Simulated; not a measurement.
# SeCs2Cl6, PBE: a self-consistent calculation at fixed positions

Program: an electronic-structure code (development build), plane waves with its own PAW datasets. The cell is strained, with displaced atoms. It was generated, and needn't be a real material. It carries a charge of +1 e.

## Input

Lengths are in Å, energies in eV and positions fractional. Keys for the starting density, mixing and convergence are left out.

```yaml
crystal:
  lattice:
    - [-0.123481, 5.366076, 5.003157]
    - [4.832496, 0.062664, 4.817011]
    - [4.871164, 5.218598, 0.023997]
  atoms:
    - { symbol: Se, position: [0.993248, 0.988363, 0.004355] }
    - { symbol: Cs, position: [0.235169, 0.22716, 0.26743] }
    - { symbol: Cs, position: [0.753156, 0.743361, 0.739271] }
    - { symbol: Cl, position: [0.784156, 0.222243, 0.234478] }
    - { symbol: Cl, position: [0.241911, 0.733073, 0.239373] }
    - { symbol: Cl, position: [0.240771, 0.757927, 0.782129] }
    - { symbol: Cl, position: [0.76616, 0.24857, 0.746778] }
    - { symbol: Cl, position: [0.23739, 0.235809, 0.779759] }
    - { symbol: Cl, position: [0.7683, 0.770848, 0.215938] }
kpoints:
  mp_grid: { grid: [3, 3, 3], shift: [0.0, 0.0, 0.0] }
magnetization:
  spin_polarized: false
scf:
  occupations: { method: fermi_dirac, width: 0.0174 }
  lower_state_search: "off"
hamiltonian:
  pseudopotentials: { kind: paw }
  xc: pbe
total_charge: 1
basis:
  ecutwfc: 420
```

## Result

- Free energy: -23300.4030 eV per cell, -2588.9337 eV per atom (its zero depends on the PAW datasets)
- Energy extrapolated to zero smearing: -23300.4007 eV per cell
- Valence electrons: 75
- k-points at the start of the run: 14
- Spin: not polarised

Electrons near each atom are the smooth valence density's integral over a sphere (radii in Å: Se 1.40, Cs 1.40, Cl 1.28). The spheres may overlap, only waves up to 11 Å⁻¹ are summed, and the values aren't ionic charges.

| Atom | Electrons |
|---|---|
| Se 1 | 15.07 |
| Cs 2 | 6.69 |
| Cs 3 | 6.69 |
| Cl 4 | 6.17 |
| Cl 5 | 6.10 |
| Cl 6 | 6.18 |
| Cl 7 | 6.09 |
| Cl 8 | 6.12 |
| Cl 9 | 6.21 |

Long-wave Fourier components of the smooth valence density, as the integral over the cell of the density times exp(-iG·r), in electrons:

| h k l | d, Å | Re | Im |
|---|---|---|---|
| 1 0 0 | 5.968 | 18.4 | 0.35 |
| 1 1 1 | 5.770 | 16.9 | 1.10 |
| 0 0 1 | 5.747 | 17.1 | -0.34 |
| 0 1 0 | 5.677 | 16.4 | 1.00 |
| 1 0 1 | 5.257 | 12.3 | -1.69 |
| 0 1 1 | 4.911 | 12.8 | 0.68 |
| 1 1 0 | 4.893 | 12.7 | 0.66 |
| 2 1 1 | 3.657 | 11.2 | 1.44 |
| 1 -1 0 | 3.617 | 11.5 | 1.10 |
| 1 1 2 | 3.561 | 11.4 | 1.28 |
| 1 0 -1 | 3.524 | 11.6 | 1.15 |
| 0 1 -1 | 3.511 | 11.1 | 3.16 |
| 1 2 1 | 3.411 | 10.5 | 4.81 |
| 2 0 1 | 3.190 | 10.4 | 0.41 |

This state isn't known to be the ground state.
